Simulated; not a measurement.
# ZrSe3Ag2Rb2, r2SCAN: a self-consistent calculation at fixed positions

Program: an electronic-structure code (development build), plane waves with its own PAW datasets. The cell is a crystal's, with a point defect. It was generated, and needn't be a real material.

## Input

Lengths are in Å, energies in eV and positions fractional. Keys for the starting density, mixing and convergence are left out.

```yaml
crystal:
  lattice:
    - [6.088827, 0.040648, 0.159571]
    - [2.997058, -7.422802, 0.033788]
    - [-0.159817, -0.039543, -6.266728]
  atoms:
    - { symbol: Zr, position: [0.015975, 0.031229, 0.034557] }
    - { symbol: Se, position: [0.208042, 0.226304, 0.235303] }
    - { symbol: Se, position: [0.312527, 0.759931, 0.751935] }
    - { symbol: Se, position: [0.676224, 0.196185, 0.71811] }
    - { symbol: Ag, position: [0.967855, 0.020772, 0.547791] }
    - { symbol: Ag, position: [0.482825, 0.002454, 0.999201] }
    - { symbol: Rb, position: [0.504683, 0.492169, 0.167314] }
    - { symbol: Rb, position: [0.999299, 0.486674, 0.763988] }
kpoints:
  mp_grid: { grid: [3, 3, 3], shift: [0.0, 0.5, 0.0] }
magnetization:
  spin_polarized: false
scf:
  occupations: { method: fermi_dirac, width: 0.0195 }
  lower_state_search: "off"
hamiltonian:
  pseudopotentials: { kind: paw }
  xc: r2scan
total_charge: -2
basis:
  ecutwfc: 500
```

## Result

- Free energy: -42383.1529 eV per cell, -5297.8941 eV per atom (its zero depends on the PAW datasets)
- Energy extrapolated to zero smearing: -42383.1510 eV per cell
- Valence electrons: 118
- k-points at the start of the run: 14
- Spin: not polarised

Electrons near each atom are the smooth valence density's integral over a sphere (radii in Å: Zr 1.40, Se 1.40, Ag 1.40, Rb 1.40). The spheres may overlap, only waves up to 11 Å⁻¹ are summed, and the values aren't ionic charges.

| Atom | Electrons |
|---|---|
| Zr 1 | 10.02 |
| Se 2 | 15.20 |
| Se 3 | 15.09 |
| Se 4 | 15.44 |
| Ag 5 | 18.40 |
| Ag 6 | 18.13 |
| Rb 7 | 7.50 |
| Rb 8 | 7.49 |

Long-wave Fourier components of the smooth valence density, as its integral over the cell times exp(-iG·r), in electrons:

| h k l | d, Å | Re | Im |
|---|---|---|---|
| 0 1 0 | 7.442 | 38.6 | -19.5 |
| 0 0 1 | 6.260 | 13.3 | 18.2 |
| 1 0 0 | 5.655 | 1.07 | -13.3 |
| 1 1 0 | 5.606 | 18.7 | -5.18 |
| 0 1 1 | 4.819 | -9.13 | 6.67 |
| 0 1 -1 | 4.763 | 18.6 | -3.77 |
| 1 0 -1 | 4.311 | -9.86 | -8.08 |
| 1 1 -1 | 4.268 | -14.0 | -31.9 |
| 1 0 1 | 4.091 | -35.0 | -9.64 |
| 1 1 1 | 4.090 | -31.2 | 17.5 |
| 1 -1 0 | 3.869 | -4.99 | 7.88 |
| 1 2 0 | 3.821 | 17.2 | 11.2 |
| 0 2 0 | 3.721 | 11.5 | -15.2 |
| 1 -1 -1 | 3.355 | -11.3 | 35.6 |

This state isn't known to be the ground state.
